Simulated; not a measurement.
# Be2C, r2SCAN: a self-consistent calculation at fixed positions

Program: an electronic-structure code (development build), plane waves with its own PAW datasets. The cell matches entry 9009053 of the Crystallography Open Database, at 1.019 times its volume per atom.

## Input

Lengths are in Å, energies in eV and positions fractional. Keys for the starting density, mixing and convergence are left out.

```yaml
crystal:
  lattice:
    - [0.0, 2.178652, 2.178652]
    - [2.178652, 0.0, 2.178652]
    - [2.178652, 2.178652, 0.0]
  atoms:
    - { symbol: Be, position: [0.25, 0.25, 0.25] }
    - { symbol: Be, position: [0.75, 0.75, 0.75] }
    - { symbol: C, position: [0.0, 0.0, 0.0] }
kpoints:
  mp_grid: { grid: [7, 7, 7], shift: [0.0, 0.0, 0.0] }
magnetization:
  spin_polarized: false
scf:
  occupations: { method: fermi_dirac }
  lower_state_search: "off"
hamiltonian:
  pseudopotentials: { kind: paw }
  xc: r2scan
basis:
  ecutwfc: 500
```

## Result

- Free energy: -439.1984 eV per cell, -146.3995 eV per atom (its zero depends on the PAW datasets)
- Energy extrapolated to zero smearing: -439.1984 eV per cell
- Valence electrons: 8
- k-points at the start of the run: 20
- Spin: not polarised

Electrons near each atom are the smooth valence density's integral over a sphere (radii in Å: Be 1.31, C 1.06). The spheres may overlap, only waves up to 11 Å⁻¹ are summed, and the values aren't ionic charges.

| Atom | Electrons |
|---|---|
| Be 1 | 3.07 |
| Be 2 | 3.07 |
| C 3 | 4.18 |

Long-wave Fourier components of the smooth valence density, as its integral over the cell times exp(-iG·r), in electrons:

| h k l | d, Å | Re | Im |
|---|---|---|---|
| 0 0 1 | 2.516 | 2.04 | 0.00 |
| 0 1 0 | 2.516 | 2.04 | 0.00 |
| 1 0 0 | 2.516 | 2.04 | 0.00 |
| 1 1 1 | 2.516 | 2.04 | 0.00 |
| 0 1 1 | 2.179 | 1.19 | 0.00 |
| 1 0 1 | 2.179 | 1.19 | 0.00 |
| 1 1 0 | 2.179 | 1.19 | 0.00 |
| 0 1 -1 | 1.540 | 0.35 | 0.00 |
| 1 0 -1 | 1.540 | 0.35 | 0.00 |
| 1 1 2 | 1.540 | 0.35 | 0.00 |
| 1 2 1 | 1.540 | 0.35 | 0.00 |
| 1 -1 0 | 1.540 | 0.35 | 0.00 |
| 2 1 1 | 1.540 | 0.35 | 0.00 |
| 0 1 2 | 1.314 | 0.14 | 0.00 |

This state isn't known to be the ground state.
